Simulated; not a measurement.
# ZrSi, PBE: a self-consistent calculation at fixed positions

Program: an electronic-structure code (development build), plane waves with its own PAW datasets. The cell is a known structure type with other elements put in, at an estimated volume. It was generated, and needn't be a real material.

## Input

Lengths are in Å, energies in eV and positions fractional. Keys for the starting density, mixing and convergence are left out.

```yaml
crystal:
  lattice:
    - [0.0, 2.498516, 2.498516]
    - [2.498516, 0.0, 2.498516]
    - [2.498516, 2.498516, 0.0]
  atoms:
    - { symbol: Zr, position: [0.5, 0.5, 0.5] }
    - { symbol: Si, position: [0.0, 0.0, 0.0] }
kpoints:
  mp_grid: { grid: [6, 6, 6], shift: [0.0, 0.0, 0.0] }
magnetization:
  spin_polarized: false
scf:
  occupations: { method: fermi_dirac, width: 0.0126 }
  lower_state_search: "off"
hamiltonian:
  pseudopotentials: { kind: paw }
  xc: pbe
basis:
  ecutwfc: 420
```

## Result

- Free energy: -4820.2071 eV per cell, -2410.1036 eV per atom (its zero depends on the PAW datasets)
- Energy extrapolated to zero smearing: -4820.2067 eV per cell
- Valence electrons: 16
- k-points at the start of the run: 16
- Spin: not polarised

Electrons near each atom are the smooth valence density's integral over a sphere (radii in Å: Zr 1.40, Si 1.40). The spheres may overlap, only waves up to 11 Å⁻¹ are summed, and the values aren't ionic charges.

| Atom | Electrons |
|---|---|
| Zr 1 | 10.60 |
| Si 2 | 4.06 |

Long-wave Fourier components of the smooth valence density, as its integral over the cell times exp(-iG·r), in electrons:

| h k l | d, Å | Re | Im |
|---|---|---|---|
| 1 1 1 | 2.885 | -4.68 | 0.00 |
| 0 0 1 | 2.885 | -4.68 | 0.00 |
| 0 1 0 | 2.885 | -4.68 | 0.00 |
| 1 0 0 | 2.885 | -4.68 | 0.00 |
| 0 1 1 | 2.498 | 5.22 | 0.00 |
| 1 0 1 | 2.498 | 5.22 | 0.00 |
| 1 1 0 | 2.498 | 5.22 | 0.00 |
| 1 2 1 | 1.767 | 2.24 | 0.00 |
| 2 1 1 | 1.767 | 2.24 | 0.00 |
| 0 1 -1 | 1.767 | 2.24 | 0.00 |
| 1 0 -1 | 1.767 | 2.24 | 0.00 |
| 1 1 2 | 1.767 | 2.24 | 0.00 |
| 1 -1 0 | 1.767 | 2.24 | 0.00 |
| 0 1 2 | 1.507 | -1.67 | 0.00 |

This state isn't known to be the ground state.
